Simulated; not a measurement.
# Ge7BiLa4Li4, a composed functional: a self-consistent calculation at fixed positions

Program: an electronic-structure code (development build), plane waves with its own PAW datasets. The cell is a crystal's, with a point defect. It was generated, and needn't be a real material.

## Input

Lengths are in Å, energies in eV and positions fractional. Keys for the starting density, mixing and convergence are left out.

```yaml
crystal:
  lattice:
    - [8.323388, 0.215883, 0.195223]
    - [0.110301, 4.126703, -0.033047]
    - [0.270782, -0.089713, 11.380741]
  atoms:
    - { symbol: Ge, position: [0.253439, 0.215891, 0.062719] }
    - { symbol: Ge, position: [0.263382, 0.683892, 0.573329] }
    - { symbol: Ge, position: [0.695698, 0.144675, 0.420569] }
    - { symbol: Ge, position: [0.756082, 0.822769, 0.885324] }
    - { symbol: Ge, position: [0.149097, 0.207397, 0.68419] }
    - { symbol: Ge, position: [0.315148, 0.748668, 0.192606] }
    - { symbol: Ge, position: [0.656619, 0.342246, 0.807731] }
    - { symbol: Bi, position: [0.823706, 0.742318, 0.322249] }
    - { symbol: La, position: [0.142275, 0.203978, 0.368208] }
    - { symbol: La, position: [0.340539, 0.693052, 0.860678] }
    - { symbol: La, position: [0.654452, 0.224738, 0.098783] }
    - { symbol: La, position: [0.836576, 0.749997, 0.627056] }
    - { symbol: Li, position: [0.464096, 0.264303, 0.563512] }
    - { symbol: Li, position: [0.036838, 0.767901, 0.142543] }
    - { symbol: Li, position: [0.980015, 0.172832, 0.894263] }
    - { symbol: Li, position: [0.494115, 0.688211, 0.350433] }
kpoints:
  mp_grid: { grid: [2, 5, 2], shift: [0.5, 0.0, 0.0] }
magnetization:
  spin_polarized: false
scf:
  occupations: { method: fermi_dirac }
  lower_state_search: "off"
hamiltonian:
  pseudopotentials: { kind: paw }
  xc: { exchange: { rpw86: 0.78, pbe: 0.22 }, correlation: lda }
basis:
  ecutwfc: 420
```

## Result

- Free energy: -69323.8700 eV per cell, -4332.7419 eV per atom (its zero depends on the PAW datasets)
- Energy extrapolated to zero smearing: -69323.7705 eV per cell
- Valence electrons: 169
- k-points at the start of the run: 10
- Spin: not polarised

Electrons near each atom are the smooth valence density's integral over a sphere (radii in Å: Ge 1.40, Bi 1.40, La 1.40, Li 1.40). The spheres may overlap, only waves up to 11 Å⁻¹ are summed, and the values aren't ionic charges.

| Atom | Electrons |
|---|---|
| Ge 1 | 13.01 |
| Ge 2 | 13.06 |
| Ge 3 | 13.45 |
| Ge 4 | 13.23 |
| Ge 5 | 13.01 |
| Ge 6 | 13.10 |
| Ge 7 | 13.18 |
| Bi 8 | 13.33 |
| La 9 | 8.21 |
| La 10 | 8.22 |
| La 11 | 8.19 |
| La 12 | 8.24 |
| Li 13 | 2.79 |
| Li 14 | 2.79 |
| Li 15 | 2.66 |
| Li 16 | 2.78 |

Long-wave Fourier components of the smooth valence density, as its integral over the cell times exp(-iG·r), in electrons:

| h k l | d, Å | Re | Im |
|---|---|---|---|
| 0 0 1 | 11.370 | -2.92 | 2.96 |
| 1 0 0 | 8.307 | -3.66 | -0.76 |
| 1 0 1 | 6.866 | -15.6 | -0.54 |
| 1 0 -1 | 6.560 | -7.10 | -2.76 |
| 0 0 2 | 5.685 | -8.75 | 5.47 |
| 1 0 2 | 4.800 | -50.7 | -8.00 |
| 1 0 -2 | 4.590 | 42.1 | 0.38 |
| 2 0 0 | 4.154 | -65.3 | -8.59 |
| 0 1 0 | 4.122 | 6.79 | 1.94 |
| 2 0 1 | 3.963 | 10.8 | 2.37 |
| 0 1 -1 | 3.897 | -7.58 | 3.45 |
| 0 1 1 | 3.853 | 9.19 | -11.8 |
| 2 0 -1 | 3.843 | -15.2 | 4.83 |
| 0 0 3 | 3.790 | -3.66 | -2.49 |

This state isn't known to be the ground state.
